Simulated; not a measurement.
# Si2LuPt2, a composed functional: a self-consistent calculation at fixed positions

Program: an electronic-structure code (development build), plane waves with its own PAW datasets. The cell is strained, with displaced atoms. It was generated, and needn't be a real material.

## Input

Lengths are in Å, energies in eV and positions fractional. Keys for the starting density, mixing and convergence are left out.

```yaml
crystal:
  lattice:
    - [0.076636, 4.081423, -0.048041]
    - [4.086108, 0.076636, 0.128802]
    - [1.925076, 2.137325, -4.881855]
  atoms:
    - { symbol: Si, position: [0.374143, 0.340111, 0.258806] }
    - { symbol: Si, position: [0.635151, 0.628152, 0.724857] }
    - { symbol: Lu, position: [0.999702, 0.025761, 0.98741] }
    - { symbol: Pt, position: [0.738714, 0.230308, 0.517791] }
    - { symbol: Pt, position: [0.244858, 0.728084, 0.467042] }
kpoints:
  mp_grid: { grid: [5, 5, 4], shift: [0.5, 0.0, 0.5] }
magnetization:
  spin_polarized: false
scf:
  occupations: { method: fermi_dirac }
  lower_state_search: "off"
hamiltonian:
  pseudopotentials: { kind: paw }
  xc:
    exchange: { pbe: { weight: 1.0, kappa: 0.654, mu: 0.1926 } }
    correlation: pbesol
basis:
  ecutwfc: 420
```

## Result

- Free energy: -40956.9391 eV per cell, -8191.3878 eV per atom (its zero depends on the PAW datasets)
- Energy extrapolated to zero smearing: -40956.9030 eV per cell
- Valence electrons: 69
- k-points at the start of the run: 50
- Spin: not polarised

Electrons near each atom are the smooth valence density's integral over a sphere (radii in Å: Si 1.40, Lu 1.40, Pt 1.40). The spheres may overlap, only waves up to 11 Å⁻¹ are summed, and the values aren't ionic charges.

| Atom | Electrons |
|---|---|
| Si 1 | 4.19 |
| Si 2 | 4.19 |
| Lu 3 | 22.85 |
| Pt 4 | 17.52 |
| Pt 5 | 17.53 |

Long-wave Fourier components of the smooth valence density, as its integral over the cell times exp(-iG·r), in electrons:

| h k l | d, Å | Re | Im |
|---|---|---|---|
| 0 0 1 | 4.914 | -8.43 | 0.26 |
| 0 1 0 | 3.854 | 16.7 | -3.42 |
| 1 0 1 | 3.801 | 13.2 | 1.15 |
| 1 0 0 | 3.733 | 16.2 | 0.08 |
| 0 1 1 | 3.684 | 20.7 | -1.22 |
| 1 1 1 | 2.941 | -1.65 | -5.98 |
| 1 -1 0 | 2.829 | -2.47 | 4.09 |
| 0 1 -1 | 2.637 | 13.7 | -3.98 |
| 1 0 2 | 2.586 | 21.9 | 3.37 |
| 1 1 0 | 2.555 | 33.1 | 0.87 |
| 1 0 -1 | 2.523 | 19.4 | -1.25 |
| 1 -1 1 | 2.520 | 32.5 | 3.13 |
| 1 1 2 | 2.493 | 31.4 | 4.61 |
| 0 1 2 | 2.478 | 10.3 | -1.18 |

This state isn't known to be the ground state.
